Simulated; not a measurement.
# Gd2S, r2SCAN: a self-consistent calculation at fixed positions

Program: an electronic-structure code (development build), plane waves with its own PAW datasets. The cell is a known structure type with other elements put in, at an estimated volume. It was generated, and needn't be a real material.

## Input

Lengths are in Å, energies in eV and positions fractional. Keys for the starting density, mixing and convergence are left out.

```yaml
crystal:
  lattice:
    - [0.0, 3.514086, 3.514086]
    - [3.514086, 0.0, 3.514086]
    - [3.514086, 3.514086, 0.0]
  atoms:
    - { symbol: Gd, position: [0.25, 0.25, 0.25] }
    - { symbol: Gd, position: [0.75, 0.75, 0.75] }
    - { symbol: S, position: [0.0, 0.0, 0.0] }
kpoints:
  mp_grid: { grid: [5, 5, 5], shift: [0.0, 0.0, 0.0] }
magnetization:
  spin_polarized: false
scf:
  occupations: { method: gaussian, width: 0.0192 }
  lower_state_search: standard
hamiltonian:
  pseudopotentials: { kind: paw }
  xc: r2scan
basis:
  ecutwfc: 500
```

## Result

- Free energy: -19585.8811 eV per cell, -6528.6270 eV per atom (its zero depends on the PAW datasets)
- Energy extrapolated to zero smearing: -19585.8800 eV per cell
- Valence electrons: 42
- k-points at the start of the run: 63 (the crystal's symmetry wasn't imposed)
- Spin: not polarised

Electrons near each atom are the smooth valence density's integral over a sphere (radii in Å: Gd 1.40, S 1.32). The spheres may overlap, only waves up to 11 Å⁻¹ are summed, and the values aren't ionic charges.

| Atom | Electrons |
|---|---|
| Gd 1 | 15.89 |
| Gd 2 | 15.89 |
| S 3 | 5.34 |

Long-wave Fourier components of the smooth valence density, as its integral over the cell times exp(-iG·r), in electrons:

| h k l | d, Å | Re | Im |
|---|---|---|---|
| 0 0 1 | 4.058 | 3.76 | 0.00 |
| 0 1 0 | 4.058 | 3.76 | 0.00 |
| 1 0 0 | 4.058 | 3.76 | 0.00 |
| 1 1 1 | 4.058 | 3.76 | 0.00 |
| 0 1 1 | 3.514 | -20.3 | 0.00 |
| 1 0 1 | 3.514 | -20.3 | 0.00 |
| 1 1 0 | 3.514 | -20.3 | 0.00 |
| 0 1 -1 | 2.485 | 19.6 | 0.00 |
| 1 0 -1 | 2.485 | 19.6 | 0.00 |
| 1 1 2 | 2.485 | 19.6 | 0.00 |
| 1 -1 0 | 2.485 | 19.6 | 0.00 |
| 1 2 1 | 2.485 | 19.6 | 0.00 |
| 2 1 1 | 2.485 | 19.6 | 0.00 |
| 0 1 2 | 2.119 | 0.94 | 0.00 |

This state isn't known to be the ground state.
